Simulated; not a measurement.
# Pb2Nb2F4, PBEsol: a self-consistent calculation at fixed positions

Program: an electronic-structure code (development build), plane waves with its own PAW datasets. The cell is a known structure type with other elements put in, then strained and with its atoms displaced. It was generated, and needn't be a real material.

## Input

Lengths are in Å, energies in eV and positions fractional. Keys for the starting density, mixing and convergence are left out.

```yaml
crystal:
  lattice:
    - [1.771436, 3.047867, -0.010923]
    - [-1.749233, 3.035048, -0.013824]
    - [0.010388, -0.051158, 12.563832]
  atoms:
    - { symbol: Pb, position: [0.01152, 0.986724, 0.999774] }
    - { symbol: Pb, position: [0.009773, 0.001911, 0.49907] }
    - { symbol: Nb, position: [0.323818, 0.334221, 0.749678] }
    - { symbol: Nb, position: [0.671143, 0.650248, 0.247646] }
    - { symbol: F, position: [0.329611, 0.338486, 0.123553] }
    - { symbol: F, position: [0.653076, 0.670872, 0.625067] }
    - { symbol: F, position: [0.348574, 0.325116, 0.373596] }
    - { symbol: F, position: [0.692672, 0.662366, 0.871594] }
kpoints:
  mp_grid: { grid: [6, 6, 2], shift: [0.5, 0.0, 0.5] }
magnetization:
  spin_polarized: false
scf:
  occupations: { method: fermi_dirac }
  lower_state_search: "off"
hamiltonian:
  pseudopotentials: { kind: paw }
  xc: pbesol
basis:
  ecutwfc: 420
```

## Result

- Free energy: -35696.3727 eV per cell, -4462.0466 eV per atom (its zero depends on the PAW datasets)
- Energy extrapolated to zero smearing: -35696.2183 eV per cell
- Valence electrons: 82
- k-points at the start of the run: 36
- Spin: not polarised

Electrons near each atom are the smooth valence density's integral over a sphere (radii in Å: Pb 1.40, Nb 1.40, F 0.96). The spheres may overlap, only waves up to 11 Å⁻¹ are summed, and the values aren't ionic charges.

| Atom | Electrons |
|---|---|
| Pb 1 | 11.95 |
| Pb 2 | 11.94 |
| Nb 3 | 10.87 |
| Nb 4 | 10.87 |
| F 5 | 6.65 |
| F 6 | 6.64 |
| F 7 | 6.64 |
| F 8 | 6.64 |

Long-wave Fourier components of the smooth valence density, as its integral over the cell times exp(-iG·r), in electrons:

| h k l | d, Å | Re | Im |
|---|---|---|---|
| 0 0 1 | 12.563 | 0.14 | 0.05 |
| 0 0 2 | 6.282 | 1.52 | -0.20 |
| 0 0 3 | 4.188 | -0.37 | -0.42 |
| 0 0 4 | 3.141 | 7.79 | -0.15 |
| 1 0 0 | 3.057 | -1.78 | -0.78 |
| 1 1 0 | 3.041 | -2.34 | -0.52 |
| 0 1 0 | 3.037 | -2.94 | 0.12 |
| 1 0 -1 | 2.972 | 2.53 | -0.56 |
| 1 0 1 | 2.968 | -0.25 | 0.73 |
| 1 1 -1 | 2.962 | -2.35 | 2.20 |
| 0 1 -1 | 2.956 | 1.68 | 0.33 |
| 1 1 1 | 2.950 | 0.92 | -0.27 |
| 0 1 1 | 2.949 | -2.72 | 1.10 |
| 1 0 -2 | 2.751 | 19.8 | -1.82 |

This state isn't known to be the ground state.
